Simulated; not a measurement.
# O6Br2Os2Sr4, r2SCAN: a self-consistent calculation at fixed positions

Program: an electronic-structure code (development build), plane waves with its own PAW datasets. The cell is a known structure type with other elements put in, at an estimated volume. It was generated, and needn't be a real material.

## Input

Lengths are in Å, energies in eV and positions fractional. Keys for the starting density, mixing and convergence are left out.

```yaml
crystal:
  lattice:
    - [3.953139, 0.0, 0.0]
    - [0.0, 3.953139, 0.0]
    - [0.0, 0.0, 15.238096]
  atoms:
    - { symbol: O, position: [0.75, 0.25, 0.21771] }
    - { symbol: O, position: [0.25, 0.75, 0.21771] }
    - { symbol: O, position: [0.25, 0.75, 0.78229] }
    - { symbol: O, position: [0.75, 0.25, 0.78229] }
    - { symbol: Br, position: [0.75, 0.75, 0.4158] }
    - { symbol: Br, position: [0.25, 0.25, 0.5842] }
    - { symbol: Os, position: [0.75, 0.75, 0.19566] }
    - { symbol: Os, position: [0.25, 0.25, 0.80434] }
    - { symbol: Sr, position: [0.25, 0.25, 0.3252] }
    - { symbol: Sr, position: [0.75, 0.75, 0.6748] }
    - { symbol: O, position: [0.75, 0.75, 0.0707] }
    - { symbol: O, position: [0.25, 0.25, 0.9293] }
    - { symbol: Sr, position: [0.25, 0.25, 0.091] }
    - { symbol: Sr, position: [0.75, 0.75, 0.909] }
kpoints:
  mp_grid: { grid: [5, 5, 2], shift: [0.0, 0.0, 0.0] }
magnetization:
  spin_polarized: false
scf:
  occupations: { method: fermi_dirac }
  lower_state_search: "off"
hamiltonian:
  pseudopotentials: { kind: paw }
  xc: r2scan
basis:
  ecutwfc: 500
```

## Result

- Free energy: -46024.3836 eV per cell, -3287.4560 eV per atom (its zero depends on the PAW datasets)
- Energy extrapolated to zero smearing: -46024.2589 eV per cell
- Valence electrons: 122
- k-points at the start of the run: 12
- Spin: not polarised

Electrons near each atom are the smooth valence density's integral over a sphere (radii in Å: O 0.95, Br 1.40, Os 1.40, Sr 1.40). The spheres may overlap, only waves up to 11 Å⁻¹ are summed, and the values aren't ionic charges.

| Atom | Electrons |
|---|---|
| O 1 | 5.80 |
| O 2 | 5.80 |
| O 3 | 5.80 |
| O 4 | 5.80 |
| Br 5 | 6.17 |
| Br 6 | 6.17 |
| Os 7 | 15.49 |
| Os 8 | 15.49 |
| Sr 9 | 8.08 |
| Sr 10 | 8.08 |
| O 11 | 5.73 |
| O 12 | 5.73 |
| Sr 13 | 8.07 |
| Sr 14 | 8.07 |

Long-wave Fourier components of the smooth valence density, as its integral over the cell times exp(-iG·r), in electrons:

| h k l | d, Å | Re | Im |
|---|---|---|---|
| 0 0 1 | 15.238 | 21.7 | 0.00 |
| 0 0 2 | 7.619 | -33.3 | 0.00 |
| 0 0 3 | 5.079 | -19.6 | 0.00 |
| 0 1 1 | 3.826 | 12.4 | 0.00 |
| 0 1 -1 | 3.826 | -12.4 | 0.00 |
| 1 0 1 | 3.826 | 12.4 | 0.00 |
| 1 0 -1 | 3.826 | -12.4 | 0.00 |
| 0 0 4 | 3.809 | 0.77 | 0.00 |
| 0 1 2 | 3.509 | 13.2 | 0.00 |
| 0 1 -2 | 3.509 | -13.2 | 0.00 |
| 1 0 2 | 3.509 | 13.2 | 0.00 |
| 1 0 -2 | 3.509 | -13.2 | 0.00 |
| 0 1 3 | 3.120 | -2.48 | 0.00 |
| 0 1 -3 | 3.120 | 2.48 | 0.00 |

This state isn't known to be the ground state.
